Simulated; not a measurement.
# S4Cu2, r2SCAN +U: a self-consistent calculation at fixed positions

Program: an electronic-structure code (development build), plane waves with its own PAW datasets. The cell is a known structure type with other elements put in, at an estimated volume. It was generated, and needn't be a real material.

## Input

Lengths are in Å, energies in eV and positions fractional. Keys for the starting density, mixing and convergence are left out.

```yaml
crystal:
  lattice:
    - [1.64080166, 0.94731919, 5.84710053]
    - [-1.64080267, 2.84195856, 0.0]
    - [4.922407, -0.94731919, -5.84710053]
  atoms:
    - { symbol: S, position: [0.0, 0.75, 0.25] }
    - { symbol: S, position: [0.5, 0.75, 0.75] }
    - { symbol: S, position: [0.0, 0.25, 0.75] }
    - { symbol: S, position: [0.5, 0.25, 0.25] }
    - { symbol: Cu, position: [0.0, 0.0, 0.0] }
    - { symbol: Cu, position: [0.5, 0.0, 0.5] }
kpoints:
  mp_grid: { grid: [4, 6, 4], shift: [0.5, 0.0, 0.5] }
magnetization:
  spin_polarized: true
scf:
  occupations: { method: fermi_dirac }
hamiltonian:
  pseudopotentials: { kind: paw }
  xc: r2scan
  hubbard:
    projectors: all-electron-ortho-atomic
    sites: [{ species: Cu, l: d, u_eff: 6.5 }]
basis:
  ecutwfc: 500
```

## Result

- Free energy: -16881.4809 eV per cell, -2813.5802 eV per atom (its zero depends on the PAW datasets)
- Energy extrapolated to zero smearing: -16881.3892 eV per cell
- Valence electrons: 62
- k-points at the start of the run: 48
- Spin: collinear, with every site's spin moment under 0.01 μB

Electrons near each atom are the smooth valence density's integral over a sphere (radii in Å: S 1.32, Cu 1.40). The spheres may overlap, only waves up to 11 Å⁻¹ are summed, and the values aren't ionic charges.

| Atom | Electrons |
|---|---|
| S 1 | 5.07 |
| S 2 | 5.07 |
| S 3 | 5.07 |
| S 4 | 5.07 |
| Cu 5 | 18.81 |
| Cu 6 | 18.81 |

Long-wave Fourier components of the smooth valence density, as the integral over the cell of the density times exp(-iG·r), in electrons:

| h k l | d, Å | Re | Im |
|---|---|---|---|
| 1 0 -1 | 5.847 | 35.0 | 0.00 |
| 2 0 -2 | 2.924 | 19.2 | 0.00 |
| 0 1 -2 | 2.805 | 28.2 | 0.00 |
| 0 1 0 | 2.805 | 28.2 | 0.00 |
| 1 0 1 | 2.805 | 28.2 | 0.00 |
| 1 1 -1 | 2.704 | 19.4 | 0.00 |
| 1 -1 1 | 2.704 | 19.4 | 0.00 |
| 0 0 2 | 2.704 | 19.4 | 0.00 |
| 1 1 -3 | 2.385 | 31.8 | 0.00 |
| 1 -1 -1 | 2.385 | 31.8 | 0.00 |
| 2 0 0 | 2.385 | 31.8 | 0.00 |
| 2 1 -2 | 2.208 | 24.4 | 0.00 |
| 2 -1 0 | 2.208 | 24.4 | 0.00 |
| 1 0 -3 | 2.208 | 24.4 | 0.00 |

This state isn't known to be the ground state.
